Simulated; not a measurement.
# Cu2Se2, a composed functional: a self-consistent calculation at fixed positions

Program: an electronic-structure code (development build), plane waves with its own PAW datasets. The cell is a known structure type with other elements put in, at an estimated volume. It was generated, and needn't be a real material.

## Input

Lengths are in Å, energies in eV and positions fractional. Keys for the starting density, mixing and convergence are left out.

```yaml
crystal:
  lattice:
    - [3.760697, 0.0, 0.0]
    - [-1.880348, 3.256862, 0.0]
    - [0.0, 0.0, 5.867292]
  atoms:
    - { symbol: Cu, position: [0.0, 0.0, 0.0], spin: 1.0 }
    - { symbol: Cu, position: [0.0, 0.0, 0.5], spin: -1.0 }
    - { symbol: Se, position: [0.33333, 0.66667, 0.25] }
    - { symbol: Se, position: [0.66666, 0.33333, 0.75] }
kpoints:
  mp_grid: { grid: [3, 3, 2], shift: [0, 0, 0] }
magnetization:
  spin_polarized: true
scf:
  occupations: { method: fermi_dirac }
hamiltonian:
  pseudopotentials: { kind: paw }
  xc:
    exchange: pbe
    correlation: pbe
    exx: { coeff: 0.323, omega: 0.232 }
basis:
  ecutwfc: 420
```

## Result

The hybrid ran on the mesh above. Its free energy and density were then corrected to a 6×6×3 mesh, by adding the change that a PBE run showed between the two meshes.

- Free energy: -24189.8276 eV per cell, -6047.4569 eV per atom (its zero depends on the PAW datasets)
- Valence electrons: 70
- k-points at the start of the run: 6
- Spin: collinear
- Total spin moment of the cell: about 0.4 μB

Electrons near each atom are the smooth valence density's integral over a sphere (radii in Å: Cu 1.40, Se 1.40). The spheres may overlap, only waves up to 11 Å⁻¹ are summed, and the values aren't ionic charges. The spin moments are the program's own, from other spheres that don't overlap.

| Atom | Electrons | Spin moment, μB |
|---|---|---|
| Cu 1 | 18.51 | 0.06 |
| Cu 2 | 18.51 | 0.06 |
| Se 3 | 15.06 | 0.13 |
| Se 4 | 15.06 | 0.13 |

Long-wave Fourier components of the smooth valence density, as its integral over the cell times exp(-iG·r), in electrons:

| h k l | d, Å | Re | Im |
|---|---|---|---|
| 0 1 0 | 3.257 | 18.8 | 0.00 |
| 1 0 0 | 3.257 | 18.8 | 0.00 |
| 1 -1 0 | 3.257 | 18.8 | 0.00 |
| 0 0 2 | 2.934 | 7.51 | 0.00 |
| 0 1 1 | 2.848 | 18.1 | 0.00 |
| 0 1 -1 | 2.848 | -18.1 | 0.00 |
| 1 0 1 | 2.848 | -18.1 | 0.00 |
| 1 0 -1 | 2.848 | 18.1 | 0.00 |
| 1 -1 1 | 2.848 | 18.1 | 0.00 |
| 1 -1 -1 | 2.848 | -18.1 | 0.00 |
| 0 1 2 | 2.180 | 32.8 | 0.00 |
| 0 1 -2 | 2.180 | 32.8 | 0.00 |
| 1 0 2 | 2.180 | 32.8 | 0.00 |
| 1 0 -2 | 2.180 | 32.8 | 0.00 |

This state isn't known to be the ground state.
